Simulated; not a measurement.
# In3Ho, PBE: a self-consistent calculation at fixed positions

Program: an electronic-structure code (development build), plane waves with its own PAW datasets. The cell is strained, with displaced atoms. It was generated, and needn't be a real material.

## Input

Lengths are in Å, energies in eV and positions fractional. Keys for the starting density, mixing and convergence are left out.

```yaml
crystal:
  lattice:
    - [4.34709, 0.020274, 0.028075]
    - [0.020274, 4.474527, -0.007703]
    - [0.028075, -0.007703, 4.408978]
  atoms:
    - { symbol: In, position: [0.006935, 0.477584, 0.498285] }
    - { symbol: In, position: [0.517675, 0.001594, 0.516127] }
    - { symbol: In, position: [0.49653, 0.478692, 0.994558] }
    - { symbol: Ho, position: [0.993589, 0.020678, 0.008851] }
kpoints:
  mp_grid: { grid: [4, 4, 4], shift: [0.5, 0.5, 0.0] }
magnetization:
  spin_polarized: false
scf:
  occupations: { method: fermi_dirac }
  lower_state_search: "off"
hamiltonian:
  pseudopotentials: { kind: paw }
  xc: pbe
basis:
  ecutwfc: 420
```

## Result

- Free energy: -28111.5137 eV per cell, -7027.8784 eV per atom (its zero depends on the PAW datasets)
- Energy extrapolated to zero smearing: -28111.1869 eV per cell
- Valence electrons: 60
- k-points at the start of the run: 32
- Spin: not polarised

Electrons near each atom are the smooth valence density's integral over a sphere (radii in Å: In 1.40, Ho 1.40). The spheres may overlap, only waves up to 11 Å⁻¹ are summed, and the values aren't ionic charges.

| Atom | Electrons |
|---|---|
| In 1 | 11.61 |
| In 2 | 11.62 |
| In 3 | 11.62 |
| Ho 4 | 19.15 |

Long-wave Fourier components of the smooth valence density, as its integral over the cell times exp(-iG·r), in electrons:

| h k l | d, Å | Re | Im |
|---|---|---|---|
| 0 1 0 | 4.474 | 6.99 | -5.02 |
| 0 0 1 | 4.409 | 6.95 | 0.29 |
| 1 0 0 | 4.347 | 6.91 | 1.12 |
| 0 1 -1 | 3.146 | 6.07 | -1.55 |
| 0 1 1 | 3.135 | 5.92 | -1.85 |
| 1 1 0 | 3.132 | 6.02 | 0.14 |
| 1 0 1 | 3.115 | 5.91 | -2.04 |
| 1 -1 0 | 3.103 | 5.97 | 3.72 |
| 1 0 -1 | 3.076 | 5.98 | 1.77 |
| 1 1 1 | 2.562 | 30.9 | -1.24 |
| 1 -1 1 | 2.552 | 30.9 | -1.54 |
| 1 1 -1 | 2.545 | 31.1 | 0.80 |
| 1 -1 -1 | 2.524 | 30.4 | 0.49 |
| 0 2 0 | 2.237 | 26.4 | 0.13 |

This state isn't known to be the ground state.
